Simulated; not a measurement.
# Sm2Cs2Se6Zn2, PBE: a self-consistent calculation at fixed positions

Program: an electronic-structure code (development build), plane waves with its own PAW datasets. The cell is disordered. It was generated, and needn't be a real material.

## Input

Lengths are in Å, energies in eV and positions fractional. Keys for the starting density, mixing and convergence are left out.

```yaml
crystal:
  lattice:
    - [7.176982, -0.837245, -1.069398]
    - [-1.251587, 7.393868, -0.012619]
    - [-0.418577, 0.333926, 7.672291]
  atoms:
    - { symbol: Sm, position: [0.983153, 0.257485, 0.71071] }
    - { symbol: Sm, position: [0.027388, 0.605416, 0.353598] }
    - { symbol: Cs, position: [0.743977, 0.644853, 0.817709] }
    - { symbol: Cs, position: [0.346704, 0.867118, 0.006747] }
    - { symbol: Se, position: [0.627546, 0.697762, 0.360798] }
    - { symbol: Se, position: [0.405954, 0.223892, 0.700621] }
    - { symbol: Se, position: [0.221769, 0.276559, 0.318163] }
    - { symbol: Se, position: [0.878605, 0.011342, 0.272941] }
    - { symbol: Se, position: [0.703859, 0.279641, 0.12659] }
    - { symbol: Se, position: [0.371024, 0.391396, 0.024733] }
    - { symbol: Zn, position: [0.617213, 0.339351, 0.443268] }
    - { symbol: Zn, position: [0.374177, 0.976635, 0.447102] }
kpoints:
  mp_grid: { grid: [3, 3, 3], shift: [0.5, 0.5, 0.5] }
magnetization:
  spin_polarized: false
scf:
  occupations: { method: fermi_dirac }
  lower_state_search: "off"
hamiltonian:
  pseudopotentials: { kind: paw }
  xc: pbe
basis:
  ecutwfc: 420
```

## Result

- Free energy: -67277.8736 eV per cell, -5606.4895 eV per atom (its zero depends on the PAW datasets)
- Energy extrapolated to zero smearing: -67276.9185 eV per cell
- Valence electrons: 170
- k-points at the start of the run: 14
- Spin: not polarised

Electrons near each atom are the smooth valence density's integral over a sphere (radii in Å: Sm 1.40, Cs 1.40, Se 1.40, Zn 1.40). The spheres may overlap, only waves up to 11 Å⁻¹ are summed, and the values aren't ionic charges.

| Atom | Electrons |
|---|---|
| Sm 1 | 13.62 |
| Sm 2 | 13.63 |
| Cs 3 | 6.69 |
| Cs 4 | 6.69 |
| Se 5 | 14.90 |
| Se 6 | 14.93 |
| Se 7 | 14.87 |
| Se 8 | 14.81 |
| Se 9 | 14.88 |
| Se 10 | 14.85 |
| Zn 11 | 11.10 |
| Zn 12 | 11.02 |

Long-wave Fourier components of the smooth valence density, as the integral over the cell of the density times exp(-iG·r), in electrons:

| h k l | d, Å | Re | Im |
|---|---|---|---|
| 0 0 1 | 7.528 | -20.2 | -37.5 |
| 0 1 0 | 7.206 | -10.6 | -42.4 |
| 1 0 0 | 6.879 | -16.8 | 1.40 |
| 1 -1 0 | 5.833 | 18.2 | -11.1 |
| 1 0 -1 | 5.670 | -16.9 | 2.69 |
| 0 1 -1 | 5.223 | -17.5 | -4.89 |
| 0 1 1 | 5.188 | 3.09 | -5.47 |
| 1 -1 -1 | 5.024 | -6.42 | 11.6 |
| 1 0 1 | 4.640 | 7.30 | -5.49 |
| 1 1 0 | 4.411 | -10.2 | 3.58 |
| 1 -1 1 | 4.285 | 8.95 | 3.64 |
| 1 1 -1 | 4.045 | 9.64 | 23.4 |
| 0 0 2 | 3.764 | -16.3 | 21.6 |
| 1 -2 0 | 3.623 | -0.61 | 15.4 |

This state isn't known to be the ground state. Spin polarisation was switched off, and a magnetic state may lie much lower.
